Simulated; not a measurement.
# Gd3NIn, r2SCAN: a self-consistent calculation at fixed positions

Program: an electronic-structure code (development build), plane waves with its own PAW datasets. The cell matches entry 1533897 of the Crystallography Open Database, at 1.033 times its volume per atom.

## Input

Lengths are in Å, energies in eV and positions fractional. Keys for the starting density, mixing and convergence are left out.

```yaml
crystal:
  lattice:
    - [4.915133, 0.0, 0.0]
    - [0.0, 4.915133, 0.0]
    - [0.0, 0.0, 4.915133]
  atoms:
    - { symbol: Gd, position: [0.5, 0.5, 0.0] }
    - { symbol: Gd, position: [0.0, 0.5, 0.5] }
    - { symbol: Gd, position: [0.5, 0.0, 0.5] }
    - { symbol: "N", position: [0.5, 0.5, 0.5] }
    - { symbol: In, position: [0.0, 0.0, 0.0] }
kpoints:
  mp_grid: { grid: [4, 4, 4], shift: [0.5, 0.5, 0.5] }
magnetization:
  spin_polarized: false
scf:
  occupations: { method: fermi_dirac }
  lower_state_search: standard
hamiltonian:
  pseudopotentials: { kind: paw }
  xc: r2scan
basis:
  ecutwfc: 500
```

## Result

- Free energy: -34016.4952 eV per cell, -6803.2990 eV per atom (its zero depends on the PAW datasets)
- Energy extrapolated to zero smearing: -34016.2427 eV per cell
- Valence electrons: 72
- k-points at the start of the run: 32 (the crystal's symmetry wasn't imposed)
- Spin: not polarised

Electrons near each atom are the smooth valence density's integral over a sphere (radii in Å: Gd 1.40, N 1.02, In 1.40). The spheres may overlap, only waves up to 11 Å⁻¹ are summed, and the values aren't ionic charges.

| Atom | Electrons |
|---|---|
| Gd 1 | 15.87 |
| Gd 2 | 15.87 |
| Gd 3 | 15.87 |
| N 4 | 4.87 |
| In 5 | 11.56 |

Long-wave Fourier components of the smooth valence density, as its integral over the cell times exp(-iG·r), in electrons:

| h k l | d, Å | Re | Im |
|---|---|---|---|
| 0 0 1 | 4.915 | -8.22 | 0.00 |
| 0 1 0 | 4.915 | -8.22 | 0.00 |
| 1 0 0 | 4.915 | -8.22 | 0.00 |
| 0 1 1 | 3.475 | 0.74 | 0.00 |
| 0 1 -1 | 3.475 | 0.72 | 0.00 |
| 1 0 1 | 3.475 | 0.74 | 0.00 |
| 1 0 -1 | 3.475 | 0.72 | 0.00 |
| 1 1 0 | 3.475 | 0.74 | 0.00 |
| 1 -1 0 | 3.475 | 0.72 | 0.00 |
| 1 1 1 | 2.838 | 33.8 | 0.00 |
| 1 1 -1 | 2.838 | 33.8 | 0.00 |
| 1 -1 1 | 2.838 | 33.8 | 0.00 |
| 1 -1 -1 | 2.838 | 33.8 | 0.00 |
| 0 0 2 | 2.458 | 35.2 | 0.00 |

This state isn't known to be the ground state.
